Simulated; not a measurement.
# HSiGaCa, a composed functional: a self-consistent calculation at fixed positions

Program: an electronic-structure code (development build), plane waves with its own PAW datasets. The cell matches entry 4124017 of the Crystallography Open Database, at 0.987 times its volume per atom.

## Input

Lengths are in Å, energies in eV and positions fractional. Keys for the starting density, mixing and convergence are left out.

```yaml
crystal:
  lattice:
    - [4.073531, 0.0, 0.0]
    - [-2.036765, 3.527785, 0.0]
    - [0.0, 0.0, 4.742346]
  atoms:
    - { symbol: H, position: [0.6667, 0.3333, 0.925] }
    - { symbol: Si, position: [0.3333, 0.6667, 0.4337] }
    - { symbol: Ga, position: [0.6667, 0.3333, 0.5568] }
    - { symbol: Ca, position: [0.0, 0.0, 0.0] }
kpoints:
  mp_grid: { grid: [5, 5, 4], shift: [0.0, 0.0, 0.5] }
magnetization:
  spin_polarized: false
scf:
  occupations: { method: fermi_dirac, width: 0.0256 }
  lower_state_search: "off"
hamiltonian:
  pseudopotentials: { kind: paw }
  xc: { exchange: r2scan, correlation: pbesol }
basis:
  ecutwfc: 500
```

## Result

- Free energy: -6280.0593 eV per cell, -1570.0148 eV per atom (its zero depends on the PAW datasets)
- Energy extrapolated to zero smearing: -6280.0593 eV per cell
- Valence electrons: 28
- k-points at the start of the run: 30
- Spin: not polarised

Electrons near each atom are the smooth valence density's integral over a sphere (radii in Å: H 0.66, Si 1.40, Ga 1.40, Ca 1.40). The spheres may overlap, only waves up to 11 Å⁻¹ are summed, and the values aren't ionic charges.

| Atom | Electrons |
|---|---|
| H 1 | 0.70 |
| Si 2 | 3.44 |
| Ga 3 | 12.31 |
| Ca 4 | 8.40 |

Long-wave Fourier components of the smooth valence density, as its integral over the cell times exp(-iG·r), in electrons:

| h k l | d, Å | Re | Im |
|---|---|---|---|
| 0 0 1 | 4.742 | -4.29 | 3.21 |
| 1 0 0 | 3.528 | 0.07 | 7.76 |
| 0 1 0 | 3.528 | 0.07 | -7.76 |
| 1 -1 0 | 3.528 | 0.06 | -7.76 |
| 1 0 1 | 2.830 | 6.24 | -7.39 |
| 1 0 -1 | 2.830 | 12.8 | -4.40 |
| 0 1 1 | 2.830 | 12.8 | 4.40 |
| 0 1 -1 | 2.830 | 6.24 | 7.39 |
| 1 -1 1 | 2.830 | 12.8 | 4.39 |
| 1 -1 -1 | 2.830 | 6.25 | 7.39 |
| 0 0 2 | 2.371 | 11.1 | -4.45 |
| 1 1 0 | 2.037 | 11.2 | 0.00 |
| 2 -1 0 | 2.037 | 11.2 | 0.00 |
| 1 -2 0 | 2.037 | 11.2 | 0.00 |

This state isn't known to be the ground state.
